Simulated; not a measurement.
# CrB2O6Mg, PBE +U: a self-consistent calculation at fixed positions

Program: an electronic-structure code (development build), plane waves with its own PAW datasets. The cell is a known structure type with other elements put in, at an estimated volume. It was generated, and needn't be a real material.

## Input

Lengths are in Å, energies in eV and positions fractional. Keys for the starting density, mixing and convergence are left out.

```yaml
crystal:
  lattice:
    - [2.27300308, 3.93695625, 0.0]
    - [-2.27300308, 3.93695625, 0.0]
    - [-2.27300308, 1.31231537, 4.80645375]
  atoms:
    - { symbol: Cr, position: [0.5, 0.0, 0.5] }
    - { symbol: B, position: [0.27, 0.46, 0.81] }
    - { symbol: B, position: [0.73, 0.54, 0.19] }
    - { symbol: O, position: [0.524, 0.243, 0.735] }
    - { symbol: O, position: [0.233, 0.789, 0.735] }
    - { symbol: O, position: [0.978, 0.498, 0.735] }
    - { symbol: O, position: [0.476, 0.757, 0.265] }
    - { symbol: O, position: [0.767, 0.211, 0.265] }
    - { symbol: O, position: [0.022, 0.502, 0.265] }
    - { symbol: Mg, position: [0.0, 0.0, 0.0] }
kpoints:
  mp_grid: { grid: [5, 5, 4], shift: [0.0, 0.0, 0.0] }
magnetization:
  spin_polarized: true
scf:
  occupations: { method: fermi_dirac, width: 0.0181 }
hamiltonian:
  pseudopotentials: { kind: paw }
  xc: pbe
  hubbard:
    projectors: all-electron-ortho-atomic
    sites: [{ species: Cr, l: d, u: 5.96, j: 0.5 }]
basis:
  ecutwfc: 420
```

## Result

- Free energy: -9018.0095 eV per cell, -901.8010 eV per atom (its zero depends on the PAW datasets)
- Energy extrapolated to zero smearing: -9018.0073 eV per cell
- Valence electrons: 66
- k-points at the start of the run: 51
- Spin: collinear
- Total spin moment of the cell: about 2.0 μB

Electrons near each atom are the smooth valence density's integral over a sphere (radii in Å: Cr 1.40, B 1.15, O 0.95, Mg 1.40). The spheres may overlap, only waves up to 11 Å⁻¹ are summed, and the values aren't ionic charges. The spin moments are the program's own, from other spheres that don't overlap.

| Atom | Electrons | Spin moment, μB |
|---|---|---|
| Cr 1 | 13.45 | 2.53 |
| B 2 | 6.53 | 0.01 |
| B 3 | 6.53 | 0.01 |
| O 4 | 5.96 | -0.11 |
| O 5 | 5.96 | -0.11 |
| O 6 | 5.96 | -0.11 |
| O 7 | 5.96 | -0.11 |
| O 8 | 5.96 | -0.11 |
| O 9 | 5.96 | -0.11 |
| Mg 10 | 9.75 | 0.00 |

Eigenvalues of the Hubbard occupation matrices (spin up; spin down):

- Cr 1 3d: 0.31 0.31 0.97 0.98 0.98; 0.04 0.04 0.06 0.22 0.22

Long-wave Fourier components of the smooth valence density, as its integral over the cell times exp(-iG·r), in electrons:

| h k l | d, Å | Re | Im |
|---|---|---|---|
| 0 0 1 | 4.806 | -4.72 | 0.00 |
| 1 0 0 | 3.798 | -1.88 | 0.00 |
| 0 1 1 | 3.798 | -1.87 | 0.00 |
| 1 1 0 | 3.798 | -1.87 | 0.00 |
| 0 1 0 | 3.455 | 7.73 | 0.00 |
| 1 0 -1 | 3.455 | 7.73 | 0.00 |
| 1 1 1 | 3.455 | 7.73 | 0.00 |
| 0 1 2 | 2.659 | 22.7 | 0.00 |
| 1 0 1 | 2.659 | 22.7 | 0.00 |
| 1 1 -1 | 2.659 | 22.7 | 0.00 |
| 0 0 2 | 2.403 | -9.57 | 0.00 |
| 0 1 -1 | 2.326 | -1.97 | 0.00 |
| 1 1 2 | 2.326 | -1.97 | 0.00 |
| 1 0 -2 | 2.326 | -1.97 | 0.00 |

This state isn't known to be the ground state.
